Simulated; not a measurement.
# CuO3K, PBE0: a self-consistent calculation at fixed positions

Program: an electronic-structure code (development build), plane waves with its own PAW datasets. The cell is a known structure type with other elements put in, at an estimated volume. It was generated, and needn't be a real material.

## Input

Lengths are in Å, energies in eV and positions fractional. Keys for the starting density, mixing and convergence are left out.

```yaml
crystal:
  lattice:
    - [3.97607052, 0.0, 0.0]
    - [0.0, 3.97607052, 0.0]
    - [0.0, 0.0, 4.00944122]
  atoms:
    - { symbol: Cu, position: [0.5, 0.5, 0.51], spin: 1.0 }
    - { symbol: O, position: [0.5, 0.0, 0.479] }
    - { symbol: O, position: [0.0, 0.5, 0.479] }
    - { symbol: O, position: [0.5, 0.5, 0.978] }
    - { symbol: K, position: [0.0, 0.0, 0.0] }
kpoints:
  mp_grid: { grid: [5, 5, 5], shift: [0, 0, 0] }
magnetization:
  spin_polarized: true
scf:
  occupations: { method: fermi_dirac }
hamiltonian:
  pseudopotentials: { kind: paw }
  xc: pbe0
basis:
  ecutwfc: 420
```

## Result

- Free energy: -9857.9075 eV per cell, -1971.5815 eV per atom (its zero depends on the PAW datasets)
- Energy extrapolated to zero smearing: -9857.9068 eV per cell
- Valence electrons: 46
- k-points at the start of the run: 18
- Spin: collinear
- Total spin moment of the cell: about 4.0 μB

Electrons near each atom are the smooth valence density's integral over a sphere (radii in Å: Cu 1.40, O 0.95, K 1.40). The spheres may overlap, only waves up to 11 Å⁻¹ are summed, and the values aren't ionic charges. The spin moments are the program's own, from other spheres that don't overlap.

| Atom | Electrons | Spin moment, μB |
|---|---|---|
| Cu 1 | 19.09 | 1.03 |
| O 2 | 5.45 | 0.96 |
| O 3 | 5.52 | 0.79 |
| O 4 | 5.47 | 0.90 |
| K 5 | 7.87 | 0.00 |

Long-wave Fourier components of the smooth valence density, as its integral over the cell times exp(-iG·r), in electrons:

| h k l | d, Å | Re | Im |
|---|---|---|---|
| 0 0 1 | 4.009 | -14.6 | 0.36 |
| 0 1 0 | 3.976 | -14.7 | 0.00 |
| 1 0 0 | 3.976 | -14.7 | 0.00 |
| 0 1 1 | 2.823 | 14.7 | -1.45 |
| 0 1 -1 | 2.823 | 14.7 | 1.45 |
| 1 0 1 | 2.823 | 14.4 | -1.50 |
| 1 0 -1 | 2.823 | 14.4 | 1.50 |
| 1 1 0 | 2.812 | 14.4 | 0.00 |
| 1 -1 0 | 2.812 | 14.4 | 0.00 |
| 1 1 1 | 2.302 | 1.72 | 2.23 |
| 1 1 -1 | 2.302 | 1.72 | -2.23 |
| 1 -1 1 | 2.302 | 1.72 | 2.23 |
| 1 -1 -1 | 2.302 | 1.72 | -2.23 |
| 0 0 2 | 2.005 | 22.6 | 0.92 |

This state isn't known to be the ground state.
